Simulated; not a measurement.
# V2Li, a composed functional: a self-consistent calculation at fixed positions

Program: an electronic-structure code (development build), plane waves with its own PAW datasets. The cell is a known structure type with other elements put in, at an estimated volume. It was generated, and needn't be a real material.

## Input

Lengths are in Å, energies in eV and positions fractional. Keys for the starting density, mixing and convergence are left out.

```yaml
crystal:
  lattice:
    - [0.0, 3.648207, 0.0]
    - [3.648207, 0.0, 0.0]
    - [1.824104, 1.824104, -4.247298]
  atoms:
    - { symbol: V, position: [0.75, 0.25, 0.5] }
    - { symbol: V, position: [0.25, 0.75, 0.5] }
    - { symbol: Li, position: [0.0, 0.0, 0.0] }
kpoints:
  mp_grid: { grid: [5, 5, 4], shift: [0.5, 0.5, 0.5] }
magnetization:
  spin_polarized: false
scf:
  occupations: { method: fermi_dirac }
  lower_state_search: "off"
hamiltonian:
  pseudopotentials: { kind: paw }
  xc: { exchange: r2scan, correlation: pbe }
basis:
  ecutwfc: 500
```

## Result

- Free energy: -6034.5156 eV per cell, -2011.5052 eV per atom (its zero depends on the PAW datasets)
- Energy extrapolated to zero smearing: -6034.4247 eV per cell
- Valence electrons: 29
- k-points at the start of the run: 30
- Spin: not polarised

Electrons near each atom are the smooth valence density's integral over a sphere (radii in Å: V 1.40, Li 1.40). The spheres may overlap, only waves up to 11 Å⁻¹ are summed, and the values aren't ionic charges.

| Atom | Electrons |
|---|---|
| V 1 | 12.00 |
| V 2 | 12.00 |
| Li 3 | 2.88 |

Long-wave Fourier components of the smooth valence density, as its integral over the cell times exp(-iG·r), in electrons:

| h k l | d, Å | Re | Im |
|---|---|---|---|
| 0 0 1 | 4.247 | -18.2 | 0.00 |
| 0 1 0 | 3.352 | 1.96 | 0.00 |
| 0 1 1 | 3.352 | 1.96 | 0.00 |
| 1 0 0 | 3.352 | 1.96 | 0.00 |
| 1 0 1 | 3.352 | 1.96 | 0.00 |
| 1 1 1 | 2.580 | -12.6 | 0.00 |
| 1 -1 0 | 2.580 | -12.6 | 0.00 |
| 0 1 -1 | 2.237 | 1.44 | 0.00 |
| 1 0 -1 | 2.237 | 1.44 | 0.00 |
| 0 1 2 | 2.237 | 1.44 | 0.00 |
| 1 0 2 | 2.237 | 1.44 | 0.00 |
| 1 1 0 | 2.205 | 14.3 | 0.00 |
| 1 1 2 | 2.205 | 14.3 | 0.00 |
| 1 -1 1 | 2.205 | 14.3 | 0.00 |

This state isn't known to be the ground state.
